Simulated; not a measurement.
# Rb2F6Zn, PBE: a self-consistent calculation at fixed positions

Program: an electronic-structure code (development build), plane waves with its own PAW datasets. The cell is a known structure type with other elements put in, then strained and with its atoms displaced. It was generated, and needn't be a real material.

## Input

Lengths are in Å, energies in eV and positions fractional. Keys for the starting density, mixing and convergence are left out.

```yaml
crystal:
  lattice:
    - [0.031084, 4.383513, 4.359773]
    - [4.277699, 0.055538, 4.33532]
    - [4.35614, 4.437501, -0.022904]
  atoms:
    - { symbol: Rb, position: [0.249685, 0.238443, 0.250132] }
    - { symbol: Rb, position: [0.716568, 0.757698, 0.798043] }
    - { symbol: F, position: [0.78297, 0.200881, 0.198838] }
    - { symbol: F, position: [0.198724, 0.817598, 0.174689] }
    - { symbol: F, position: [0.177567, 0.810166, 0.809776] }
    - { symbol: F, position: [0.789359, 0.208692, 0.795771] }
    - { symbol: F, position: [0.171061, 0.181619, 0.819624] }
    - { symbol: F, position: [0.80393, 0.830213, 0.180802] }
    - { symbol: Zn, position: [0.97594, 0.977122, 0.026366] }
kpoints:
  mp_grid: { grid: [4, 4, 4], shift: [0.0, 0.0, 0.5] }
magnetization:
  spin_polarized: false
scf:
  occupations: { method: fermi_dirac, width: 0.0912 }
  lower_state_search: "off"
hamiltonian:
  pseudopotentials: { kind: paw }
  xc: pbe
basis:
  ecutwfc: 420
```

## Result

- Free energy: -14698.7016 eV per cell, -1633.1891 eV per atom (its zero depends on the PAW datasets)
- Energy extrapolated to zero smearing: -14698.6077 eV per cell
- Valence electrons: 72
- k-points at the start of the run: 32
- Spin: not polarised

Electrons near each atom are the smooth valence density's integral over a sphere (radii in Å: Rb 1.40, F 0.96, Zn 1.40). The spheres may overlap, only waves up to 11 Å⁻¹ are summed, and the values aren't ionic charges.

| Atom | Electrons |
|---|---|
| Rb 1 | 7.45 |
| Rb 2 | 7.45 |
| F 3 | 6.75 |
| F 4 | 6.82 |
| F 5 | 6.78 |
| F 6 | 6.70 |
| F 7 | 6.70 |
| F 8 | 7.08 |
| Zn 9 | 17.56 |

Long-wave Fourier components of the smooth valence density, as its integral over the cell times exp(-iG·r), in electrons:

| h k l | d, Å | Re | Im |
|---|---|---|---|
| 0 0 1 | 5.080 | 26.6 | -1.53 |
| 1 1 1 | 5.044 | 22.9 | 2.00 |
| 1 0 0 | 4.996 | 21.6 | 2.40 |
| 0 1 0 | 4.958 | 25.1 | 0.61 |
| 1 0 1 | 4.382 | 12.8 | 1.30 |
| 1 1 0 | 4.359 | 14.7 | 1.60 |
| 0 1 1 | 4.300 | 13.5 | 1.64 |
| 1 1 2 | 3.108 | 10.7 | -2.93 |
| 2 1 1 | 3.091 | 11.2 | 3.35 |
| 0 1 -1 | 3.089 | 12.4 | 5.57 |
| 1 0 -1 | 3.078 | 11.2 | 2.21 |
| 1 2 1 | 3.045 | 12.2 | 1.40 |
| 1 -1 0 | 3.031 | 9.93 | -0.34 |
| 1 0 2 | 2.657 | 5.57 | -2.50 |

This state isn't known to be the ground state.
